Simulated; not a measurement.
# O7As2Co2, r2SCAN: a self-consistent calculation at fixed positions

Program: an electronic-structure code (development build), plane waves with its own PAW datasets. The cell is a known structure type with other elements put in, then strained and with its atoms displaced. It was generated, and needn't be a real material.

## Input

Lengths are in Å, energies in eV and positions fractional. Keys for the starting density, mixing and convergence are left out.

```yaml
crystal:
  lattice:
    - [3.225119, 4.105431, -0.015653]
    - [3.111084, -4.017173, -0.079229]
    - [1.165733, -0.019232, -4.384055]
  atoms:
    - { symbol: O, position: [0.411269, 0.061665, 0.298304] }
    - { symbol: O, position: [0.935195, 0.62737, 0.689306] }
    - { symbol: O, position: [0.609242, 0.947034, 0.72494] }
    - { symbol: O, position: [0.077814, 0.397528, 0.302413] }
    - { symbol: As, position: [0.236314, 0.236999, 0.081547] }
    - { symbol: As, position: [0.75448, 0.764255, 0.885904] }
    - { symbol: O, position: [0.405298, 0.412206, 0.75049] }
    - { symbol: O, position: [0.591189, 0.598101, 0.229543] }
    - { symbol: O, position: [0.997424, 0.015877, 0.996506] }
    - { symbol: Co, position: [0.302296, 0.709335, 0.498088] }
    - { symbol: Co, position: [0.710576, 0.29644, 0.482139] }
kpoints:
  mp_grid: { grid: [4, 4, 4], shift: [0.0, 0.0, 0.0] }
magnetization:
  spin_polarized: false
scf:
  occupations: { method: tetrahedron }
  lower_state_search: "off"
hamiltonian:
  pseudopotentials: { kind: paw }
  xc: r2scan
basis:
  ecutwfc: 500
```

## Result

- Free energy: -23962.2124 eV per cell, -2178.3829 eV per atom (its zero depends on the PAW datasets)
- Valence electrons: 106
- k-points at the start of the run: 36
- Spin: not polarised

Electrons near each atom are the smooth valence density's integral over a sphere (radii in Å: O 0.95, As 1.40, Co 1.39). The spheres may overlap, only waves up to 11 Å⁻¹ are summed, and the values aren't ionic charges.

| Atom | Electrons |
|---|---|
| O 1 | 5.89 |
| O 2 | 6.01 |
| O 3 | 6.16 |
| O 4 | 5.91 |
| As 5 | 17.57 |
| As 6 | 18.23 |
| O 7 | 5.98 |
| O 8 | 5.95 |
| O 9 | 6.06 |
| Co 10 | 17.40 |
| Co 11 | 17.19 |

Long-wave Fourier components of the smooth valence density, as the integral over the cell of the density times exp(-iG·r), in electrons:

| h k l | d, Å | Re | Im |
|---|---|---|---|
| 1 0 0 | 4.950 | -9.65 | 0.54 |
| 0 1 0 | 4.804 | -7.46 | 0.23 |
| 0 0 1 | 4.366 | -9.67 | 0.39 |
| 1 -1 0 | 4.060 | 4.57 | 2.41 |
| 1 0 1 | 3.681 | -3.47 | -0.14 |
| 0 1 1 | 3.665 | -4.11 | -0.31 |
| 1 1 0 | 3.048 | -3.69 | -0.57 |
| 1 -1 -1 | 2.998 | 44.8 | -2.32 |
| 1 0 -1 | 2.978 | 24.5 | -1.20 |
| 1 -1 1 | 2.949 | 43.4 | 4.83 |
| 0 1 -1 | 2.922 | 28.1 | -2.73 |
| 1 1 1 | 2.896 | -44.3 | -2.91 |
| 2 -1 0 | 2.503 | 14.9 | -0.94 |
| 2 0 0 | 2.475 | -21.8 | -0.01 |

This state isn't known to be the ground state. Spin polarisation was switched off, and a magnetic state may lie much lower.
